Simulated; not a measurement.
# B2DyRh3, PBE: a self-consistent calculation at fixed positions

Program: an electronic-structure code (development build), plane waves with its own PAW datasets. The cell is disordered. It was generated, and needn't be a real material.

## Input

Lengths are in Å, energies in eV and positions fractional. Keys for the starting density, mixing and convergence are left out.

```yaml
crystal:
  lattice:
    - [3.962004, 1.305586, -0.102086]
    - [0.523267, 4.540838, -0.664715]
    - [0.201052, 0.112088, 4.840152]
  atoms:
    - { symbol: B, position: [0.12602, 0.444222, 0.817234] }
    - { symbol: B, position: [0.771194, 0.75965, 0.045631] }
    - { symbol: Dy, position: [0.273816, 0.506798, 0.315411] }
    - { symbol: Rh, position: [0.211185, 0.993861, 0.011565] }
    - { symbol: Rh, position: [0.672297, 0.34633, 0.804463] }
    - { symbol: Rh, position: [0.500395, 0.947546, 0.547675] }
kpoints:
  mp_grid: { grid: [5, 4, 4], shift: [0.5, 0.0, 0.0] }
magnetization:
  spin_polarized: false
scf:
  occupations: { method: fermi_dirac }
  lower_state_search: "off"
hamiltonian:
  pseudopotentials: { kind: paw }
  xc: pbe
basis:
  ecutwfc: 420
```

## Result

- Free energy: -30121.8232 eV per cell, -5020.3039 eV per atom (its zero depends on the PAW datasets)
- Energy extrapolated to zero smearing: -30121.4322 eV per cell
- Valence electrons: 77
- k-points at the start of the run: 42
- Spin: not polarised

Electrons near each atom are the smooth valence density's integral over a sphere (radii in Å: B 1.15, Dy 1.40, Rh 1.40). The spheres may overlap, only waves up to 11 Å⁻¹ are summed, and the values aren't ionic charges.

| Atom | Electrons |
|---|---|
| B 1 | 3.06 |
| B 2 | 2.81 |
| Dy 3 | 18.24 |
| Rh 4 | 16.56 |
| Rh 5 | 16.63 |
| Rh 6 | 16.40 |

Long-wave Fourier components of the smooth valence density, as its integral over the cell times exp(-iG·r), in electrons:

| h k l | d, Å | Re | Im |
|---|---|---|---|
| 0 0 1 | 4.798 | 1.78 | 2.77 |
| 0 1 0 | 4.154 | 1.11 | -4.13 |
| 1 0 0 | 3.778 | -16.1 | -15.1 |
| 1 1 0 | 3.677 | 3.39 | -2.03 |
| 0 1 -1 | 3.381 | -5.78 | -12.6 |
| 1 0 1 | 3.088 | -7.56 | -7.05 |
| 1 1 -1 | 2.986 | 1.05 | -15.7 |
| 0 1 1 | 2.945 | 11.9 | 1.90 |
| 1 0 -1 | 2.861 | 31.1 | 4.02 |
| 1 1 1 | 2.856 | 24.9 | -7.62 |
| 0 0 2 | 2.399 | 1.98 | 7.16 |
| 1 -1 0 | 2.344 | -8.40 | -1.95 |
| 1 2 0 | 2.272 | -10.9 | -28.8 |
| 1 -1 1 | 2.220 | 20.9 | -22.9 |

This state isn't known to be the ground state.
